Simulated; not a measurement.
# Hg10Mn4, r2SCAN: a self-consistent calculation at fixed positions

Program: an electronic-structure code (development build), plane waves with its own PAW datasets. The cell is strained, with displaced atoms. It was generated, and needn't be a real material.

## Input

Lengths are in Å, energies in eV and positions fractional. Keys for the starting density, mixing and convergence are left out.

```yaml
crystal:
  lattice:
    - [9.653296, 0.236991, -0.129878]
    - [0.236991, 9.942371, -0.084108]
    - [-0.039904, -0.025842, 2.998644]
  atoms:
    - { symbol: Hg, position: [0.057478, 0.187629, 0.981168] }
    - { symbol: Hg, position: [0.800442, 0.069576, 0.022523] }
    - { symbol: Hg, position: [0.942328, 0.792394, 0.967611] }
    - { symbol: Hg, position: [0.191871, 0.92959, 0.954337] }
    - { symbol: Hg, position: [0.558246, 0.286763, 0.996791] }
    - { symbol: Hg, position: [0.301519, 0.422651, 0.958906] }
    - { symbol: Hg, position: [0.424573, 0.71901, 0.045327] }
    - { symbol: Hg, position: [0.718374, 0.57552, 0.999705] }
    - { symbol: Mn, position: [0.189357, 0.680708, 0.477484] }
    - { symbol: Mn, position: [0.30907, 0.169919, 0.555344] }
    - { symbol: Mn, position: [0.818844, 0.329553, 0.485158] }
    - { symbol: Mn, position: [0.681492, 0.821786, 0.506184] }
    - { symbol: Hg, position: [0.027913, 0.502282, 0.025955] }
    - { symbol: Hg, position: [0.490262, 0.001706, 0.016692] }
kpoints:
  mp_grid: { grid: [2, 2, 6], shift: [0.0, 0.0, 0.0] }
magnetization:
  spin_polarized: false
scf:
  occupations: { method: gaussian, width: 0.1177 }
  lower_state_search: "off"
hamiltonian:
  pseudopotentials: { kind: paw }
  xc: r2scan
basis:
  ecutwfc: 500
```

## Result

- Free energy: -153883.3938 eV per cell, -10991.6710 eV per atom (its zero depends on the PAW datasets)
- Energy extrapolated to zero smearing: -153883.3594 eV per cell
- Valence electrons: 260
- k-points at the start of the run: 16
- Spin: not polarised

Electrons near each atom are the smooth valence density's integral over a sphere (radii in Å: Hg 1.40, Mn 1.40). The spheres may overlap, only waves up to 11 Å⁻¹ are summed, and the values aren't ionic charges.

| Atom | Electrons |
|---|---|
| Hg 1 | 18.67 |
| Hg 2 | 18.61 |
| Hg 3 | 18.65 |
| Hg 4 | 18.67 |
| Hg 5 | 18.62 |
| Hg 6 | 18.66 |
| Hg 7 | 18.65 |
| Hg 8 | 18.60 |
| Mn 9 | 14.20 |
| Mn 10 | 14.16 |
| Mn 11 | 14.02 |
| Mn 12 | 14.07 |
| Hg 13 | 18.67 |
| Hg 14 | 18.69 |

Long-wave Fourier components of the smooth valence density, as its integral over the cell times exp(-iG·r), in electrons:

| h k l | d, Å | Re | Im |
|---|---|---|---|
| 0 1 0 | 9.933 | 5.16 | 1.66 |
| 1 0 0 | 9.642 | 3.70 | -6.02 |
| 1 1 0 | 7.091 | -7.92 | 1.75 |
| 1 -1 0 | 6.758 | -9.44 | -2.22 |
| 0 2 0 | 4.966 | -13.2 | -2.51 |
| 2 0 0 | 4.821 | -11.0 | 0.91 |
| 1 2 0 | 4.504 | 3.58 | -6.35 |
| 2 1 0 | 4.421 | 10.8 | -1.60 |
| 1 -2 0 | 4.331 | 5.98 | 3.13 |
| 2 -1 0 | 4.258 | 0.44 | 3.69 |
| 2 2 0 | 3.545 | -16.6 | -2.09 |
| 2 -2 0 | 3.379 | -14.7 | -5.92 |
| 0 3 0 | 3.311 | -2.96 | -8.77 |
| 3 0 0 | 3.214 | -1.54 | -12.1 |

This state isn't known to be the ground state.
